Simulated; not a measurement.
# Br6Ti2, r2SCAN: a self-consistent calculation at fixed positions

Program: an electronic-structure code (development build), plane waves with its own PAW datasets. The cell matches entry 1535636 of the Crystallography Open Database, at 0.984 times its volume per atom.

## Input

Lengths are in Å, energies in eV and positions fractional. Keys for the starting density, mixing and convergence are left out.

```yaml
crystal:
  lattice:
    - [6.443255, 0.0, 0.0]
    - [-3.221627, 5.58003, 0.0]
    - [-3.221627, 1.86001, 6.177359]
  atoms:
    - { symbol: Br, position: [0.7321, 0.9209, 0.2391] }
    - { symbol: Br, position: [0.0791, 0.5721, 0.2391] }
    - { symbol: Br, position: [0.4279, 0.2679, 0.2391] }
    - { symbol: Br, position: [0.2679, 0.0791, 0.7609] }
    - { symbol: Br, position: [0.9209, 0.4279, 0.7609] }
    - { symbol: Br, position: [0.5721, 0.7321, 0.7609] }
    - { symbol: Ti, position: [0.3336, 0.6664, 0.0008] }
    - { symbol: Ti, position: [0.6664, 0.3336, 0.9992] }
kpoints:
  mp_grid: { grid: [4, 4, 3], shift: [0.5, 0.5, 0.5] }
magnetization:
  spin_polarized: false
scf:
  occupations: { method: fermi_dirac, width: 0.065 }
  lower_state_search: "off"
hamiltonian:
  pseudopotentials: { kind: paw }
  xc: r2scan
basis:
  ecutwfc: 500
```

## Result

- Free energy: -21776.8245 eV per cell, -2722.1031 eV per atom (its zero depends on the PAW datasets)
- Energy extrapolated to zero smearing: -21776.7378 eV per cell
- Valence electrons: 66
- k-points at the start of the run: 24
- Spin: not polarised

Electrons near each atom are the smooth valence density's integral over a sphere (radii in Å: Br 1.40, Ti 1.40). The spheres may overlap, only waves up to 11 Å⁻¹ are summed, and the values aren't ionic charges.

| Atom | Electrons |
|---|---|
| Br 1 | 6.15 |
| Br 2 | 6.15 |
| Br 3 | 6.15 |
| Br 4 | 6.15 |
| Br 5 | 6.15 |
| Br 6 | 6.15 |
| Ti 7 | 10.76 |
| Ti 8 | 10.76 |

Long-wave Fourier components of the smooth valence density, as its integral over the cell times exp(-iG·r), in electrons:

| h k l | d, Å | Re | Im |
|---|---|---|---|
| 0 0 1 | 6.177 | 22.9 | 0.00 |
| 0 1 0 | 5.343 | -11.2 | 0.00 |
| 1 0 0 | 5.343 | -11.2 | 0.00 |
| 1 -1 -1 | 5.343 | -11.2 | 0.00 |
| 0 1 1 | 4.780 | -10.2 | 0.00 |
| 1 0 -1 | 4.780 | -10.2 | 0.00 |
| 1 -1 0 | 4.780 | -10.2 | 0.00 |
| 1 -1 -2 | 3.564 | -7.60 | 0.00 |
| 0 1 -1 | 3.564 | -7.60 | 0.00 |
| 1 0 1 | 3.564 | -7.60 | 0.00 |
| 1 -2 -1 | 3.222 | 5.57 | 0.00 |
| 1 1 0 | 3.222 | 5.57 | 0.00 |
| 2 -1 -1 | 3.222 | 5.58 | 0.00 |
| 0 0 2 | 3.089 | -3.16 | 0.00 |

This state isn't known to be the ground state.
